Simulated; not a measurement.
# Rh3BGd, PBE: a self-consistent calculation at fixed positions

Program: an electronic-structure code (development build), plane waves with its own PAW datasets. The cell is strained, with displaced atoms. It was generated, and needn't be a real material.

## Input

Lengths are in Å, energies in eV and positions fractional. Keys for the starting density, mixing and convergence are left out.

```yaml
crystal:
  lattice:
    - [4.186228, -0.038789, -0.013606]
    - [-0.038789, 4.187557, 0.026209]
    - [-0.013606, 0.026209, 4.239769]
  atoms:
    - { symbol: Rh, position: [0.993531, 0.493115, 0.514272] }
    - { symbol: Rh, position: [0.491063, 0.00767, 0.500137] }
    - { symbol: Rh, position: [0.492623, 0.5179, 0.016792] }
    - { symbol: B, position: [0.459449, 0.499874, 0.498524] }
    - { symbol: Gd, position: [0.999721, 0.011176, 0.038684] }
kpoints:
  mp_grid: { grid: [4, 4, 4], shift: [0.0, 0.0, 0.0] }
magnetization:
  spin_polarized: false
scf:
  occupations: { method: fermi_dirac }
  lower_state_search: "off"
hamiltonian:
  pseudopotentials: { kind: paw }
  xc: pbe
basis:
  ecutwfc: 420
```

## Result

- Free energy: -28692.8746 eV per cell, -5738.5749 eV per atom (its zero depends on the PAW datasets)
- Energy extrapolated to zero smearing: -28692.3978 eV per cell
- Valence electrons: 72
- k-points at the start of the run: 36
- Spin: not polarised

Electrons near each atom are the smooth valence density's integral over a sphere (radii in Å: Rh 1.40, B 1.15, Gd 1.40). The spheres may overlap, only waves up to 11 Å⁻¹ are summed, and the values aren't ionic charges.

| Atom | Electrons |
|---|---|
| Rh 1 | 16.49 |
| Rh 2 | 16.46 |
| Rh 3 | 16.43 |
| B 4 | 3.46 |
| Gd 5 | 15.97 |

Long-wave Fourier components of the smooth valence density, as its integral over the cell times exp(-iG·r), in electrons:

| h k l | d, Å | Re | Im |
|---|---|---|---|
| 0 0 1 | 4.239 | -2.42 | -3.45 |
| 0 1 0 | 4.187 | -1.95 | -0.66 |
| 1 0 0 | 4.186 | -1.91 | -1.32 |
| 0 1 1 | 2.998 | 0.87 | -0.86 |
| 1 0 -1 | 2.988 | 0.95 | 0.49 |
| 1 -1 0 | 2.988 | 0.97 | 1.72 |
| 1 0 1 | 2.969 | 0.76 | -0.36 |
| 0 1 -1 | 2.961 | 0.86 | 3.76 |
| 1 1 0 | 2.933 | 1.01 | -2.00 |
| 1 -1 -1 | 2.458 | 33.2 | 6.40 |
| 1 -1 1 | 2.427 | 33.3 | -1.15 |
| 1 1 1 | 2.417 | 32.8 | -4.32 |
| 1 1 -1 | 2.407 | 33.0 | 3.11 |
| 0 0 2 | 2.120 | 28.4 | -6.14 |

This state isn't known to be the ground state.
